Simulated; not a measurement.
# BeF3Co, r2SCAN: a self-consistent calculation at fixed positions

Program: an electronic-structure code (development build), plane waves with its own PAW datasets. The cell is a known structure type with other elements put in, then strained and with its atoms displaced. It was generated, and needn't be a real material.

## Input

Lengths are in Å, energies in eV and positions fractional. Keys for the starting density, mixing and convergence are left out.

```yaml
crystal:
  lattice:
    - [3.558152, -0.108794, -0.050754]
    - [-0.108794, 3.380835, -0.042462]
    - [-0.050754, -0.042462, 3.510905]
  atoms:
    - { symbol: Be, position: [0.963055, 0.024762, 0.005099] }
    - { symbol: F, position: [0.990982, 0.492072, 0.542792] }
    - { symbol: F, position: [0.501375, 0.988614, 0.489002] }
    - { symbol: F, position: [0.509744, 0.498793, 0.025279] }
    - { symbol: Co, position: [0.474549, 0.471124, 0.466355], spin: 3.0 }
kpoints:
  mp_grid: { grid: [5, 5, 5], shift: [0.5, 0.5, 0.0] }
magnetization:
  spin_polarized: true
scf:
  occupations: { method: gaussian, width: 0.0383 }
hamiltonian:
  pseudopotentials: { kind: paw }
  xc: r2scan
basis:
  ecutwfc: 500
```

## Result

- Free energy: -7647.2909 eV per cell, -1529.4582 eV per atom (its zero depends on the PAW datasets)
- Energy extrapolated to zero smearing: -7647.2903 eV per cell
- Valence electrons: 40
- k-points at the start of the run: 63
- Spin: collinear
- Total spin moment of the cell: about 0.0 μB

Electrons near each atom are the smooth valence density's integral over a sphere (radii in Å: Be 1.31, F 0.96, Co 1.39). The spheres may overlap, only waves up to 11 Å⁻¹ are summed, and the values aren't ionic charges. The spin moments are the program's own, from other spheres that don't overlap.

| Atom | Electrons | Spin moment, μB |
|---|---|---|
| Be 1 | 1.22 | -0.42 |
| F 2 | 6.88 | -0.03 |
| F 3 | 7.01 | -0.04 |
| F 4 | 7.02 | -0.05 |
| Co 5 | 20.54 | 0.76 |

Long-wave Fourier components of the smooth valence density, as its integral over the cell times exp(-iG·r), in electrons:

| h k l | d, Å | Re | Im |
|---|---|---|---|
| 1 0 0 | 3.552 | -18.5 | -1.37 |
| 0 0 1 | 3.509 | -18.2 | -2.67 |
| 0 1 0 | 3.375 | -18.2 | -2.35 |
| 1 0 -1 | 2.534 | 7.02 | -3.02 |
| 1 -1 0 | 2.528 | 6.74 | -0.26 |
| 0 1 -1 | 2.465 | 6.44 | 0.41 |
| 1 0 1 | 2.460 | 6.03 | 6.38 |
| 0 1 1 | 2.401 | 5.60 | 3.25 |
| 1 1 0 | 2.373 | 5.80 | 2.60 |
| 1 -1 -1 | 2.053 | 2.54 | 3.16 |
| 1 -1 1 | 2.049 | 2.42 | -4.04 |
| 1 1 -1 | 2.001 | 2.12 | 0.60 |
| 1 1 1 | 1.932 | 3.43 | -5.94 |
| 2 0 0 | 1.776 | 18.6 | 2.54 |

A later search on this cell and these settings reached a state 2.5 meV per atom lower, so the state above isn't the ground state.
